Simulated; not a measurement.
# Ge2Pt2Ce2, r2SCAN: a self-consistent calculation at fixed positions

Program: an electronic-structure code (development build), plane waves with its own PAW datasets. The cell is a known structure type with other elements put in, at an estimated volume. It was generated, and needn't be a real material.

## Input

Lengths are in Å, energies in eV and positions fractional. Keys for the starting density, mixing and convergence are left out.

```yaml
crystal:
  lattice:
    - [2.184179, 3.783107, 0.0]
    - [-2.184179, 3.783107, 0.0]
    - [0.0, 0.0, 7.772414]
  atoms:
    - { symbol: Ge, position: [0.3333, 0.3334, 0.2289] }
    - { symbol: Ge, position: [0.6666, 0.6667, 0.7289] }
    - { symbol: Pt, position: [0.3333, 0.3334, 0.77] }
    - { symbol: Pt, position: [0.6666, 0.6667, 0.27] }
    - { symbol: Ce, position: [0.0, 0.0, 0.0042] }
    - { symbol: Ce, position: [0.0, 0.0, 0.5042] }
kpoints:
  mp_grid: { grid: [5, 5, 3], shift: [0.0, 0.0, 0.5] }
magnetization:
  spin_polarized: false
scf:
  occupations: { method: fermi_dirac, width: 0.078 }
  lower_state_search: standard
hamiltonian:
  pseudopotentials: { kind: paw }
  xc: r2scan
basis:
  ecutwfc: 500
```

## Result

- Free energy: -46865.5737 eV per cell, -7810.9289 eV per atom (its zero depends on the PAW datasets)
- Energy extrapolated to zero smearing: -46865.5294 eV per cell
- Valence electrons: 88
- k-points at the start of the run: 24
- Spin: not polarised

Electrons near each atom are the smooth valence density's integral over a sphere (radii in Å: Ge 1.40, Pt 1.40, Ce 1.40). The spheres may overlap, only waves up to 11 Å⁻¹ are summed, and the values aren't ionic charges.

| Atom | Electrons |
|---|---|
| Ge 1 | 13.22 |
| Ge 2 | 13.22 |
| Pt 3 | 17.13 |
| Pt 4 | 17.13 |
| Ce 5 | 9.27 |
| Ce 6 | 9.27 |

Long-wave Fourier components of the smooth valence density, as the integral over the cell of the density times exp(-iG·r), in electrons:

| h k l | d, Å | Re | Im |
|---|---|---|---|
| 0 0 2 | 3.886 | -33.9 | 0.06 |
| 1 0 0 | 3.783 | -11.4 | -0.01 |
| 0 1 0 | 3.783 | -11.4 | 0.01 |
| 1 1 0 | 3.783 | -11.4 | 0.00 |
| 1 0 1 | 3.402 | 3.00 | -5.06 |
| 1 0 -1 | 3.402 | -3.00 | -5.07 |
| 0 1 1 | 3.402 | 3.00 | -5.07 |
| 0 1 -1 | 3.402 | -3.00 | -5.06 |
| 1 1 1 | 3.402 | -3.00 | 5.07 |
| 1 1 -1 | 3.402 | 3.00 | 5.07 |
| 1 0 2 | 2.711 | 25.7 | -0.40 |
| 1 0 -2 | 2.711 | 25.7 | 0.41 |
| 0 1 2 | 2.711 | 25.7 | -0.41 |
| 0 1 -2 | 2.711 | 25.7 | 0.40 |

This state isn't known to be the ground state. Spin polarisation was switched off, and a magnetic state may lie much lower.
